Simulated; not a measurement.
# K2AlF5, PBE: a self-consistent calculation at fixed positions

Program: an electronic-structure code (development build), plane waves with its own PAW datasets. The cell is strained, with displaced atoms. It was generated, and needn't be a real material.

## Input

Lengths are in Å, energies in eV and positions fractional. Keys for the starting density, mixing and convergence are left out.

```yaml
crystal:
  lattice:
    - [6.372182, -0.048025, -0.043005]
    - [-0.048025, 6.037486, -0.10185]
    - [-0.026668, -0.063159, 3.734871]
  atoms:
    - { symbol: K, position: [0.000309, 0.501393, 0.499054] }
    - { symbol: K, position: [0.497697, 0.993414, 0.49258] }
    - { symbol: Al, position: [0.001123, 0.997761, 0.002132] }
    - { symbol: F, position: [0.004409, 0.999739, 0.500235] }
    - { symbol: F, position: [0.223239, 0.227116, 0.999485] }
    - { symbol: F, position: [0.776027, 0.228335, 0.000917] }
    - { symbol: F, position: [0.786202, 0.783794, 0.99024] }
    - { symbol: F, position: [0.217331, 0.774825, 0.99741] }
kpoints:
  mp_grid: { grid: [3, 3, 5], shift: [0.0, 0.0, 0.0] }
magnetization:
  spin_polarized: false
scf:
  occupations: { method: fermi_dirac }
  lower_state_search: "off"
hamiltonian:
  pseudopotentials: { kind: paw }
  xc: pbe
basis:
  ecutwfc: 420
```

## Result

- Free energy: -7666.3459 eV per cell, -958.2932 eV per atom (its zero depends on the PAW datasets)
- Energy extrapolated to zero smearing: -7666.3459 eV per cell
- Valence electrons: 56
- k-points at the start of the run: 23
- Spin: not polarised

Electrons near each atom are the smooth valence density's integral over a sphere (radii in Å: K 1.40, Al 1.40, F 0.96). The spheres may overlap, only waves up to 11 Å⁻¹ are summed, and the values aren't ionic charges.

| Atom | Electrons |
|---|---|
| K 1 | 7.82 |
| K 2 | 7.80 |
| Al 3 | 3.30 |
| F 4 | 6.79 |
| F 5 | 6.70 |
| F 6 | 6.69 |
| F 7 | 6.72 |
| F 8 | 6.71 |

Long-wave Fourier components of the smooth valence density, as the integral over the cell of the density times exp(-iG·r), in electrons:

| h k l | d, Å | Re | Im |
|---|---|---|---|
| 1 0 0 | 6.371 | 13.6 | -0.35 |
| 0 1 0 | 6.034 | 12.7 | 0.28 |
| 1 -1 0 | 4.416 | -5.05 | -0.40 |
| 1 1 0 | 4.347 | -4.76 | 0.46 |
| 0 0 1 | 3.733 | 7.24 | 0.14 |
| 1 0 -1 | 3.241 | -0.67 | -0.10 |
| 0 1 -1 | 3.224 | -1.08 | -0.24 |
| 1 0 1 | 3.201 | -1.10 | 0.53 |
| 2 0 0 | 3.186 | -4.44 | 0.00 |
| 0 1 1 | 3.127 | -1.98 | -0.49 |
| 0 2 0 | 3.017 | -4.99 | 1.31 |
| 1 1 -1 | 2.881 | 5.61 | 1.13 |
| 1 -1 1 | 2.872 | 5.29 | 0.34 |
| 2 -1 0 | 2.836 | 2.59 | -0.73 |

This state isn't known to be the ground state.
